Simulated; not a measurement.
# CrCo2Ir, LDA: a self-consistent calculation at fixed positions

Program: an electronic-structure code (development build), plane waves with its own PAW datasets. The cell is a known structure type with other elements put in, at an estimated volume, with no exact symmetry. It was generated, and needn't be a real material.

## Input

Lengths are in Å, energies in eV and positions fractional. Keys for the starting density, mixing and convergence are left out.

```yaml
crystal:
  lattice:
    - [0.0219866, 2.95658828, 3.09601137]
    - [2.95778772, -0.05571253, 3.09085325]
    - [3.07107722, 2.86876676, 0.08585513]
  atoms:
    - { symbol: Cr, position: [0.999677589, 0.997374629, 0.994870217], spin: 1.76, spin_axis: [0.0, 0.0, 1.0] }
    - { symbol: Co, position: [0.249245668, 0.247817828, 0.254719745], spin: 1.76, spin_axis: [0.86603, 0.0, -0.5] }
    - { symbol: Co, position: [0.515236525, 0.485389039, 0.493927987], spin: 1.76, spin_axis: [-0.86603, 0.0, -0.5] }
    - { symbol: Ir, position: [0.733043573, 0.750249004, 0.755395779] }
kpoints:
  mp_grid: { grid: [5, 5, 5], shift: [0.5, 0.0, 0.5] }
magnetization:
  noncollinear: true
  spin_orbit: false
scf:
  occupations: { method: cold, width: 0.096 }
hamiltonian:
  pseudopotentials: { kind: paw }
  xc: lda
basis:
  ecutwfc: 420
```

## Result

The moments were held by a constraint that the input above leaves out: spin_locking {"lock_directions": true}.

- Free energy: -25110.1196 eV per cell, -6277.5299 eV per atom (its zero depends on the PAW datasets)
- Energy extrapolated to zero smearing: -25110.1196 eV per cell
- Valence electrons: 65
- k-points at the start of the run: 63
- Spin: spinor wavefunctions
- Total spin moment of the cell: about (-0.8, 0.0, -0.4) μB

Electrons near each atom are the smooth valence density's integral over a sphere (radii in Å: Cr 1.40, Co 1.39, Ir 1.40). The spheres may overlap, only waves up to 11 Å⁻¹ are summed, and the values aren't ionic charges. The spin moments are the program's own, under a smooth weight round each atom that overlaps its neighbours', so an atom can show some of a neighbour's spin and they needn't add up to the total.

| Atom | Electrons | Spin moment (x, y, z), μB |
|---|---|---|
| Cr 1 | 13.54 | 0.00, 0.00, 1.02 |
| Co 2 | 16.69 | 0.87, 0.00, -0.49 |
| Co 3 | 16.78 | -1.40, 0.00, -0.81 |
| Ir 4 | 16.03 | -0.21, 0.00, -0.15 |

Long-wave Fourier components of the smooth valence density, as its integral over the cell times exp(-iG·r), in electrons:

| h k l | d, Å | Re | Im |
|---|---|---|---|
| 1 0 0 | 3.488 | -4.31 | -0.94 |
| 1 1 1 | 3.482 | -2.28 | 2.29 |
| 0 0 1 | 3.439 | -3.25 | -2.42 |
| 0 1 0 | 3.437 | -2.97 | -3.30 |
| 1 1 0 | 3.050 | -0.58 | -1.18 |
| 0 1 1 | 3.005 | -0.69 | 2.66 |
| 1 0 1 | 2.941 | -0.51 | -0.80 |
| 1 0 -1 | 2.142 | 33.4 | -0.33 |
| 2 1 1 | 2.139 | 33.4 | 0.80 |
| 1 2 1 | 2.139 | 33.4 | 2.20 |
| 1 -1 0 | 2.102 | 32.7 | -1.38 |
| 1 1 2 | 2.101 | 32.8 | 1.11 |
| 0 1 -1 | 2.096 | 32.8 | 1.05 |
| 2 1 0 | 1.842 | -2.07 | 5.19 |
